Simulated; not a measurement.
# La4Bi3As, r2SCAN: a self-consistent calculation at fixed positions

Program: an electronic-structure code (development build), plane waves with its own PAW datasets. The cell is a crystal's, with a point defect. It was generated, and needn't be a real material.

## Input

Lengths are in Å, energies in eV and positions fractional. Keys for the starting density, mixing and convergence are left out.

```yaml
crystal:
  lattice:
    - [-3.290801, 6.62701, 3.414953]
    - [3.213086, -3.251656, 6.628493]
    - [3.307384, 3.326628, -0.009663]
  atoms:
    - { symbol: La, position: [0.994032, 0.996531, 0.980206] }
    - { symbol: La, position: [0.998884, 0.526542, 0.510102] }
    - { symbol: La, position: [0.501934, 0.749155, 0.719635] }
    - { symbol: La, position: [0.480227, 0.231563, 0.274439] }
    - { symbol: Bi, position: [0.244562, 0.345168, 0.878355] }
    - { symbol: Bi, position: [0.238299, 0.903447, 0.370825] }
    - { symbol: As, position: [0.751832, 0.130171, 0.640392] }
    - { symbol: Bi, position: [0.735949, 0.621123, 0.07652] }
kpoints:
  mp_grid: { grid: [3, 3, 4], shift: [0.5, 0.5, 0.5] }
magnetization:
  spin_polarized: false
scf:
  occupations: { method: fermi_dirac }
  lower_state_search: "off"
hamiltonian:
  pseudopotentials: { kind: paw }
  xc: r2scan
basis:
  ecutwfc: 500
```

## Result

- Free energy: -67166.5490 eV per cell, -8395.8186 eV per atom (its zero depends on the PAW datasets)
- Energy extrapolated to zero smearing: -67166.5381 eV per cell
- Valence electrons: 104
- k-points at the start of the run: 18
- Spin: not polarised

Electrons near each atom are the smooth valence density's integral over a sphere (radii in Å: La 1.40, Bi 1.40, As 1.40). The spheres may overlap, only waves up to 11 Å⁻¹ are summed, and the values aren't ionic charges.

| Atom | Electrons |
|---|---|
| La 1 | 8.14 |
| La 2 | 8.10 |
| La 3 | 8.08 |
| La 4 | 8.14 |
| Bi 5 | 13.08 |
| Bi 6 | 13.15 |
| As 7 | 13.98 |
| Bi 8 | 13.11 |

Long-wave Fourier components of the smooth valence density, as its integral over the cell times exp(-iG·r), in electrons:

| h k l | d, Å | Re | Im |
|---|---|---|---|
| 0 1 0 | 7.962 | 4.52 | -2.72 |
| 1 0 0 | 7.709 | 0.49 | -0.01 |
| 1 -1 0 | 6.004 | 3.87 | -3.67 |
| 1 1 0 | 5.167 | -2.11 | -1.98 |
| 1 0 1 | 4.491 | -4.86 | 3.32 |
| 0 0 1 | 4.485 | 0.03 | 5.35 |
| 1 -1 1 | 3.997 | 1.84 | -0.09 |
| 0 2 0 | 3.981 | -0.61 | -5.99 |
| 0 1 1 | 3.971 | -1.76 | -0.17 |
| 2 0 0 | 3.854 | -19.4 | -1.91 |
| 0 1 -1 | 3.846 | -19.0 | 1.31 |
| 1 1 1 | 3.831 | -18.6 | -2.34 |
| 1 -2 0 | 3.774 | -18.2 | -0.76 |
| 2 -1 0 | 3.692 | -5.78 | -4.38 |

This state isn't known to be the ground state.
